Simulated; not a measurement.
# Si4Al4Sr6, PBE: a self-consistent calculation at fixed positions

Program: an electronic-structure code (development build), plane waves with its own PAW datasets. The cell is strained, with displaced atoms. It was generated, and needn't be a real material.

## Input

Lengths are in Å, energies in eV and positions fractional. Keys for the starting density, mixing and convergence are left out.

```yaml
crystal:
  lattice:
    - [-0.104201, -0.072395, 4.691911]
    - [8.283569, -0.013938, -0.175792]
    - [2.106734, 9.6786, -2.532375]
  atoms:
    - { symbol: Si, position: [0.360554, 0.289365, 0.724732] }
    - { symbol: Si, position: [0.34174, 0.826982, 0.714833] }
    - { symbol: Si, position: [0.613312, 0.183235, 0.269108] }
    - { symbol: Si, position: [0.692114, 0.656273, 0.28763] }
    - { symbol: Al, position: [0.395522, 0.048831, 0.849671] }
    - { symbol: Al, position: [0.487255, 0.535586, 0.872211] }
    - { symbol: Al, position: [0.554039, 0.467593, 0.1378] }
    - { symbol: Al, position: [0.549232, 0.993608, 0.116328] }
    - { symbol: Sr, position: [0.039223, 0.256843, 0.017902] }
    - { symbol: Sr, position: [0.987206, 0.747413, 0.025766] }
    - { symbol: Sr, position: [0.158485, 0.391693, 0.347245] }
    - { symbol: Sr, position: [0.136514, 0.90837, 0.381969] }
    - { symbol: Sr, position: [0.779346, 0.094871, 0.643024] }
    - { symbol: Sr, position: [0.80015, 0.576596, 0.652426] }
kpoints:
  mp_grid: { grid: [4, 3, 2], shift: [0.0, 0.5, 0.0] }
magnetization:
  spin_polarized: false
scf:
  occupations: { method: fermi_dirac }
  lower_state_search: "off"
hamiltonian:
  pseudopotentials: { kind: paw }
  xc: pbe
basis:
  ecutwfc: 420
```

## Result

- Free energy: -25961.8245 eV per cell, -1854.4160 eV per atom (its zero depends on the PAW datasets)
- Energy extrapolated to zero smearing: -25961.7411 eV per cell
- Valence electrons: 88
- k-points at the start of the run: 14
- Spin: not polarised

Electrons near each atom are the smooth valence density's integral over a sphere (radii in Å: Si 1.40, Al 1.40, Sr 1.40). The spheres may overlap, only waves up to 11 Å⁻¹ are summed, and the values aren't ionic charges.

| Atom | Electrons |
|---|---|
| Si 1 | 3.43 |
| Si 2 | 3.25 |
| Si 3 | 3.39 |
| Si 4 | 3.24 |
| Al 5 | 2.44 |
| Al 6 | 2.08 |
| Al 7 | 2.34 |
| Al 8 | 2.12 |
| Sr 9 | 8.11 |
| Sr 10 | 8.06 |
| Sr 11 | 8.12 |
| Sr 12 | 8.06 |
| Sr 13 | 8.12 |
| Sr 14 | 8.06 |

Long-wave Fourier components of the smooth valence density, as its integral over the cell times exp(-iG·r), in electrons:

| h k l | d, Å | Re | Im |
|---|---|---|---|
| 0 0 1 | 9.643 | -0.36 | -1.28 |
| 0 1 0 | 8.101 | -0.27 | -2.77 |
| 0 1 1 | 6.946 | -2.36 | 1.13 |
| 0 1 -1 | 5.656 | -1.40 | -1.72 |
| 0 0 2 | 4.821 | -2.67 | -3.86 |
| 1 0 -1 | 4.587 | 12.6 | 3.52 |
| 0 1 2 | 4.577 | 2.31 | 2.37 |
| 1 0 0 | 4.523 | 13.6 | 1.07 |
| 1 -1 -1 | 4.144 | 0.91 | 3.27 |
| 0 2 0 | 4.050 | -3.37 | -0.29 |
| 0 2 1 | 4.043 | -1.47 | 1.55 |
| 1 1 0 | 3.972 | -3.11 | 0.28 |
| 1 -1 0 | 3.927 | 1.96 | -3.40 |
| 1 1 -1 | 3.854 | -4.89 | -0.83 |

This state isn't known to be the ground state.
